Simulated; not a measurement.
# Zn2S2, a composed functional: a self-consistent calculation at fixed positions

Program: an electronic-structure code (development build), plane waves with its own PAW datasets. The cell is a known structure type with other elements put in, at an estimated volume. It was generated, and needn't be a real material.

## Input

Lengths are in Å, energies in eV and positions fractional. Keys for the starting density, mixing and convergence are left out.

```yaml
crystal:
  lattice:
    - [1.945718, 3.370081, 0.0]
    - [-1.945718, 3.370081, 0.0]
    - [0.0, 0.0, 6.350865]
  atoms:
    - { symbol: Zn, position: [0.66667, 0.66666, 0.0] }
    - { symbol: Zn, position: [0.33334, 0.33333, 0.5] }
    - { symbol: S, position: [0.66667, 0.66666, 0.375] }
    - { symbol: S, position: [0.33334, 0.33333, 0.875] }
kpoints:
  mp_grid: { grid: [5, 5, 3], shift: [0.0, 0.0, 0.0] }
magnetization:
  spin_polarized: false
scf:
  occupations: { method: fermi_dirac }
  lower_state_search: "off"
hamiltonian:
  pseudopotentials: { kind: paw }
  xc: { exchange: r2scan, correlation: pbe }
basis:
  ecutwfc: 500
```

## Result

- Free energy: -8465.9429 eV per cell, -2116.4857 eV per atom (its zero depends on the PAW datasets)
- Energy extrapolated to zero smearing: -8465.9429 eV per cell
- Valence electrons: 36
- k-points at the start of the run: 10
- Spin: not polarised

Electrons near each atom are the smooth valence density's integral over a sphere (radii in Å: Zn 1.40, S 1.32). The spheres may overlap, only waves up to 11 Å⁻¹ are summed, and the values aren't ionic charges.

| Atom | Electrons |
|---|---|
| Zn 1 | 11.25 |
| Zn 2 | 11.25 |
| S 3 | 5.45 |
| S 4 | 5.45 |

Long-wave Fourier components of the smooth valence density, as its integral over the cell times exp(-iG·r), in electrons:

| h k l | d, Å | Re | Im |
|---|---|---|---|
| 1 1 0 | 3.370 | -12.1 | 0.00 |
| 0 1 0 | 3.370 | -12.1 | 0.00 |
| 1 0 0 | 3.370 | -12.1 | 0.00 |
| 0 0 2 | 3.175 | 17.3 | 5.85 |
| 1 1 1 | 2.977 | -3.21 | -11.3 |
| 1 1 -1 | 2.977 | 3.21 | -11.3 |
| 0 1 1 | 2.977 | 3.21 | 11.3 |
| 0 1 -1 | 2.977 | -3.21 | 11.3 |
| 1 0 1 | 2.977 | 3.21 | 11.3 |
| 1 0 -1 | 2.977 | -3.21 | 11.3 |
| 1 1 2 | 2.311 | -7.20 | -1.39 |
| 1 1 -2 | 2.311 | -7.20 | 1.39 |
| 0 1 2 | 2.311 | -7.20 | -1.39 |
| 0 1 -2 | 2.311 | -7.20 | 1.39 |

This state isn't known to be the ground state.
